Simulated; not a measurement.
# YbP, a composed functional: a self-consistent calculation at fixed positions

Program: an electronic-structure code (development build), plane waves with its own PAW datasets. The cell is a known structure type with other elements put in, at an estimated volume. It was generated, and needn't be a real material.

## Input

Lengths are in Å, energies in eV and positions fractional. Keys for the starting density, mixing and convergence are left out.

```yaml
crystal:
  lattice:
    - [0.0, 2.803785, 2.803785]
    - [2.803785, 0.0, 2.803785]
    - [2.803785, 2.803785, 0.0]
  atoms:
    - { symbol: Yb, position: [0.5, 0.5, 0.5] }
    - { symbol: P, position: [0.0, 0.0, 0.0] }
kpoints:
  mp_grid: { grid: [3, 3, 3], shift: [0, 0, 0] }
magnetization:
  spin_polarized: false
scf:
  occupations: { method: gaussian, width: 0.0174 }
hamiltonian:
  pseudopotentials: { kind: paw }
  xc: { exchange: pbe, correlation: pbe, exx: { coeff: 0.06 } }
basis:
  ecutwfc: 420
```

## Result

The hybrid ran on the mesh above. Its free energy and density were then corrected to a 6×6×6 mesh, by adding the change that a PBE run showed between the two meshes.

- Free energy: -14552.2543 eV per cell, -7276.1272 eV per atom (its zero depends on the PAW datasets)
- Valence electrons: 29
- k-points at the start of the run: 4
- Spin: not polarised

Electrons near each atom are the smooth valence density's integral over a sphere (radii in Å: Yb 1.40, P 1.39). The spheres may overlap, only waves up to 11 Å⁻¹ are summed, and the values aren't ionic charges.

| Atom | Electrons |
|---|---|
| Yb 1 | 22.08 |
| P 2 | 4.58 |

Long-wave Fourier components of the smooth valence density, as its integral over the cell times exp(-iG·r), in electrons:

| h k l | d, Å | Re | Im |
|---|---|---|---|
| 1 1 1 | 3.237 | -15.0 | 0.00 |
| 0 0 1 | 3.237 | -15.0 | 0.00 |
| 0 1 0 | 3.237 | -15.0 | 0.00 |
| 1 0 0 | 3.237 | -15.0 | 0.00 |
| 0 1 1 | 2.804 | 17.3 | 0.00 |
| 1 0 1 | 2.804 | 17.3 | 0.00 |
| 1 1 0 | 2.804 | 17.3 | 0.00 |
| 1 1 2 | 1.983 | 12.0 | 0.00 |
| 1 2 1 | 1.983 | 12.0 | 0.00 |
| 1 -1 0 | 1.983 | 12.0 | 0.00 |
| 2 1 1 | 1.983 | 12.0 | 0.00 |
| 0 1 -1 | 1.983 | 12.0 | 0.00 |
| 1 0 -1 | 1.983 | 12.0 | 0.00 |
| 2 2 1 | 1.691 | -9.75 | 0.00 |

This state isn't known to be the ground state.
